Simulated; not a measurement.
# P2K4Zn, HSE06: a self-consistent calculation at fixed positions

Program: an electronic-structure code (development build), plane waves with its own PAW datasets. The cell is a known structure type with other elements put in, at an estimated volume. It was generated, and needn't be a real material.

## Input

Lengths are in Å, energies in eV and positions fractional. Keys for the starting density, mixing and convergence are left out.

```yaml
crystal:
  lattice:
    - [5.667375, 0.0, 0.0]
    - [-2.833687, 4.90809, 0.0]
    - [0.0, -3.272057, 8.496325]
  atoms:
    - { symbol: P, position: [0.07885, 0.1577, 0.23655] }
    - { symbol: P, position: [0.92115, 0.8423, 0.76345] }
    - { symbol: K, position: [0.37662, 0.75324, 0.12986] }
    - { symbol: K, position: [0.62338, 0.24676, 0.87014] }
    - { symbol: K, position: [0.20862, 0.41724, 0.62586] }
    - { symbol: K, position: [0.79138, 0.58276, 0.37414] }
    - { symbol: Zn, position: [0.0, 0.0, 0.0] }
kpoints:
  mp_grid: { grid: [2, 3, 1], shift: [0, 0, 0] }
magnetization:
  spin_polarized: false
scf:
  occupations: { method: gaussian, width: 0.0676 }
hamiltonian:
  pseudopotentials: { kind: paw }
  xc: hse06
basis:
  ecutwfc: 420
```

## Result

The hybrid ran on the mesh above. Its free energy and density were then corrected to a 4×4×2 mesh, by adding the change that a PBE run showed between the two meshes.

- Free energy: -10988.2789 eV per cell, -1569.7541 eV per atom (its zero depends on the PAW datasets)
- Valence electrons: 58
- k-points at the start of the run: 4
- Spin: not polarised

Electrons near each atom are the smooth valence density's integral over a sphere (radii in Å: P 1.39, K 1.40, Zn 1.40). The spheres may overlap, only waves up to 11 Å⁻¹ are summed, and the values aren't ionic charges.

| Atom | Electrons |
|---|---|
| P 1 | 4.66 |
| P 2 | 4.66 |
| K 3 | 7.83 |
| K 4 | 7.83 |
| K 5 | 7.82 |
| K 6 | 7.82 |
| Zn 7 | 11.98 |

Long-wave Fourier components of the smooth valence density, as its integral over the cell times exp(-iG·r), in electrons:

| h k l | d, Å | Re | Im |
|---|---|---|---|
| 0 0 1 | 8.496 | 11.9 | 0.00 |
| 0 1 -1 | 4.820 | 10.6 | 0.00 |
| 1 -1 0 | 4.820 | 10.6 | 0.00 |
| 1 0 0 | 4.820 | 10.6 | 0.00 |
| 0 1 0 | 4.580 | 2.61 | 0.00 |
| 1 0 -1 | 4.580 | 2.61 | 0.00 |
| 1 -1 1 | 4.580 | 2.61 | 0.00 |
| 0 0 2 | 4.248 | 2.18 | 0.00 |
| 0 1 -2 | 3.888 | 1.08 | 0.00 |
| 1 -1 -1 | 3.888 | 1.09 | 0.00 |
| 1 0 1 | 3.888 | 1.09 | 0.00 |
| 1 0 -2 | 3.536 | 24.8 | 0.00 |
| 1 -1 2 | 3.536 | 24.8 | 0.00 |
| 0 1 1 | 3.536 | 24.8 | 0.00 |

This state isn't known to be the ground state.
